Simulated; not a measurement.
# Au2Ni2N4, ωPBEh: a self-consistent calculation at fixed positions

Program: an electronic-structure code (development build), plane waves with its own PAW datasets. The cell is a known structure type with other elements put in, at an estimated volume. It was generated, and needn't be a real material.

## Input

Lengths are in Å, energies in eV and positions fractional. Keys for the starting density, mixing and convergence are left out.

```yaml
crystal:
  lattice:
    - [3.310749, 0.0, 0.0]
    - [1.655375, -7.563596, 0.0]
    - [0.0, 0.0, -3.619543]
  atoms:
    - { symbol: Au, position: [0.331, 0.338, 0.75] }
    - { symbol: Au, position: [0.669, 0.662, 0.25] }
    - { symbol: Ni, position: [0.061, 0.878, 0.75] }
    - { symbol: Ni, position: [0.939, 0.122, 0.25] }
    - { symbol: "N", position: [0.945, 0.11, 0.75] }
    - { symbol: "N", position: [0.055, 0.89, 0.25] }
    - { symbol: "N", position: [0.181, 0.638, 0.75] }
    - { symbol: "N", position: [0.819, 0.362, 0.25] }
kpoints:
  mp_grid: { grid: [4, 2, 3], shift: [0, 0, 0] }
magnetization:
  spin_polarized: false
scf:
  occupations: { method: fermi_dirac }
hamiltonian:
  pseudopotentials: { kind: paw }
  xc: wpbeh
basis:
  ecutwfc: 420
```

## Result

The hybrid ran on the mesh above. Its free energy and density were then corrected to a 6×3×5 mesh, by adding the change that a PBE run showed between the two meshes.

- Free energy: -39481.6363 eV per cell, -4935.2045 eV per atom (its zero depends on the PAW datasets)
- Valence electrons: 94
- k-points at the start of the run: 12
- Spin: not polarised

Electrons near each atom are the smooth valence density's integral over a sphere (radii in Å: Au 1.40, Ni 1.38, N 1.02). The spheres may overlap, only waves up to 11 Å⁻¹ are summed, and the values aren't ionic charges.

| Atom | Electrons |
|---|---|
| Au 1 | 17.72 |
| Au 2 | 17.72 |
| Ni 3 | 19.35 |
| Ni 4 | 19.35 |
| N 5 | 5.02 |
| N 6 | 5.02 |
| N 7 | 4.66 |
| N 8 | 4.66 |

Long-wave Fourier components of the smooth valence density, as its integral over the cell times exp(-iG·r), in electrons:

| h k l | d, Å | Re | Im |
|---|---|---|---|
| 0 1 0 | 7.564 | 7.41 | 0.00 |
| 0 2 0 | 3.782 | -11.0 | 0.00 |
| 0 1 1 | 3.265 | 0.90 | 0.00 |
| 0 1 -1 | 3.265 | -0.90 | 0.00 |
| 1 0 0 | 3.234 | 23.5 | 0.00 |
| 1 1 0 | 3.234 | 23.5 | 0.00 |
| 1 2 0 | 2.768 | 29.5 | 0.00 |
| 1 -1 0 | 2.768 | 29.5 | 0.00 |
| 0 2 1 | 2.615 | -32.0 | 0.00 |
| 0 2 -1 | 2.615 | 32.0 | 0.00 |
| 0 3 0 | 2.521 | 5.14 | 0.00 |
| 1 0 1 | 2.412 | 28.2 | 0.00 |
| 1 0 -1 | 2.412 | -28.2 | 0.00 |
| 1 1 1 | 2.412 | -28.2 | 0.00 |

This state isn't known to be the ground state.
